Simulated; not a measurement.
# Ir, r2SCAN: a self-consistent calculation at fixed positions

Program: an electronic-structure code (development build), plane waves with its own PAW datasets. The cell matches entry 9012960 of the Crystallography Open Database, at 1.006 times its volume per atom.

## Input

Lengths are in Å, energies in eV and positions fractional. Keys for the starting density, mixing and convergence are left out.

```yaml
crystal:
  lattice:
    - [0.0, 1.91938303, 1.91938303]
    - [1.91938303, 0.0, 1.91938303]
    - [1.91938303, 1.91938303, 0.0]
  atoms:
    - { symbol: Ir, position: [0.0, 0.0, 0.0] }
kpoints:
  mp_grid: { grid: [8, 8, 8], shift: [0.0, 0.0, 0.0] }
magnetization:
  spin_polarized: false
scf:
  occupations: { method: gaussian, width: 0.0272 }
  lower_state_search: "off"
hamiltonian:
  pseudopotentials: { kind: paw }
  xc: r2scan
basis:
  ecutwfc: 500
```

## Result

- Free energy: -11948.6510 eV per cell, -11948.6510 eV per atom (its zero depends on the PAW datasets)
- Energy extrapolated to zero smearing: -11948.6507 eV per cell
- Valence electrons: 17
- k-points at the start of the run: 29
- Spin: not polarised

Electrons near each atom are the smooth valence density's integral over a sphere (radii in Å: Ir 1.40). The spheres may overlap, only waves up to 11 Å⁻¹ are summed, and the values aren't ionic charges.

| Atom | Electrons |
|---|---|
| Ir 1 | 16.22 |

Long-wave Fourier components of the smooth valence density, as its integral over the cell times exp(-iG·r), in electrons:

| h k l | d, Å | Re | Im |
|---|---|---|---|
| 1 1 1 | 2.216 | 6.74 | 0.00 |
| 0 0 1 | 2.216 | 6.74 | 0.00 |
| 0 1 0 | 2.216 | 6.74 | 0.00 |
| 1 0 0 | 2.216 | 6.74 | 0.00 |
| 0 1 1 | 1.919 | 5.25 | 0.00 |
| 1 0 1 | 1.919 | 5.25 | 0.00 |
| 1 1 0 | 1.919 | 5.25 | 0.00 |
| 0 1 -1 | 1.357 | 2.08 | 0.00 |
| 1 0 -1 | 1.357 | 2.08 | 0.00 |
| 1 1 2 | 1.357 | 2.08 | 0.00 |
| 1 2 1 | 1.357 | 2.08 | 0.00 |
| 1 -1 0 | 1.357 | 2.08 | 0.00 |
| 2 1 1 | 1.357 | 2.08 | 0.00 |
| 1 2 2 | 1.157 | 1.02 | 0.00 |

This state isn't known to be the ground state.
